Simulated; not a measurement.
# Ir4Si4, r2SCAN: a self-consistent calculation at fixed positions

Program: an electronic-structure code (development build), plane waves with its own PAW datasets. The cell is a crystal's, with a point defect. It was generated, and needn't be a real material.

## Input

Lengths are in Å, energies in eV and positions fractional. Keys for the starting density, mixing and convergence are left out.

```yaml
crystal:
  lattice:
    - [5.648189, 0.303557, -0.001089]
    - [0.175941, 3.254814, -0.059291]
    - [-0.001231, -0.115564, 6.505504]
  atoms:
    - { symbol: Ir, position: [0.506649, 0.743546, 0.208832] }
    - { symbol: Si, position: [0.999999, 0.754283, 0.299422] }
    - { symbol: Ir, position: [0.496969, 0.240026, 0.79822] }
    - { symbol: Ir, position: [0.000978, 0.250638, 0.6999] }
    - { symbol: Si, position: [0.311852, 0.256577, 0.439707] }
    - { symbol: Ir, position: [0.819149, 0.236262, 0.067555] }
    - { symbol: Si, position: [0.686218, 0.765661, 0.562153] }
    - { symbol: Si, position: [0.184692, 0.756693, 0.938948] }
kpoints:
  mp_grid: { grid: [3, 6, 3], shift: [0.5, 0.0, 0.0] }
magnetization:
  spin_polarized: false
scf:
  occupations: { method: fermi_dirac }
  lower_state_search: "off"
hamiltonian:
  pseudopotentials: { kind: paw }
  xc: r2scan
basis:
  ecutwfc: 500
```

## Result

- Free energy: -50351.9891 eV per cell, -6293.9986 eV per atom (its zero depends on the PAW datasets)
- Energy extrapolated to zero smearing: -50351.9193 eV per cell
- Valence electrons: 84
- k-points at the start of the run: 28
- Spin: not polarised

Electrons near each atom are the smooth valence density's integral over a sphere (radii in Å: Ir 1.40, Si 1.40). The spheres may overlap, only waves up to 11 Å⁻¹ are summed, and the values aren't ionic charges.

| Atom | Electrons |
|---|---|
| Ir 1 | 16.26 |
| Si 2 | 3.67 |
| Ir 3 | 16.24 |
| Ir 4 | 16.21 |
| Si 5 | 3.76 |
| Ir 6 | 16.38 |
| Si 7 | 3.79 |
| Si 8 | 3.74 |

Long-wave Fourier components of the smooth valence density, as the integral over the cell of the density times exp(-iG·r), in electrons:

| h k l | d, Å | Re | Im |
|---|---|---|---|
| 0 0 1 | 6.502 | 13.6 | 6.20 |
| 1 0 0 | 5.624 | -6.60 | 10.8 |
| 1 0 1 | 4.259 | 0.40 | 17.4 |
| 1 0 -1 | 4.248 | -9.45 | 0.53 |
| 0 0 2 | 3.251 | -18.2 | -12.0 |
| 0 1 0 | 3.239 | 1.34 | -18.8 |
| 1 1 0 | 2.947 | 7.31 | -11.7 |
| 0 1 -1 | 2.942 | -22.9 | -6.25 |
| 0 1 1 | 2.858 | 23.9 | -4.91 |
| 1 0 2 | 2.818 | 18.2 | -3.62 |
| 2 0 0 | 2.812 | 21.1 | 6.07 |
| 1 0 -2 | 2.812 | 1.85 | 13.3 |
| 1 1 -1 | 2.717 | 18.6 | 4.35 |
| 1 -1 0 | 2.685 | -6.60 | 12.4 |

This state isn't known to be the ground state.
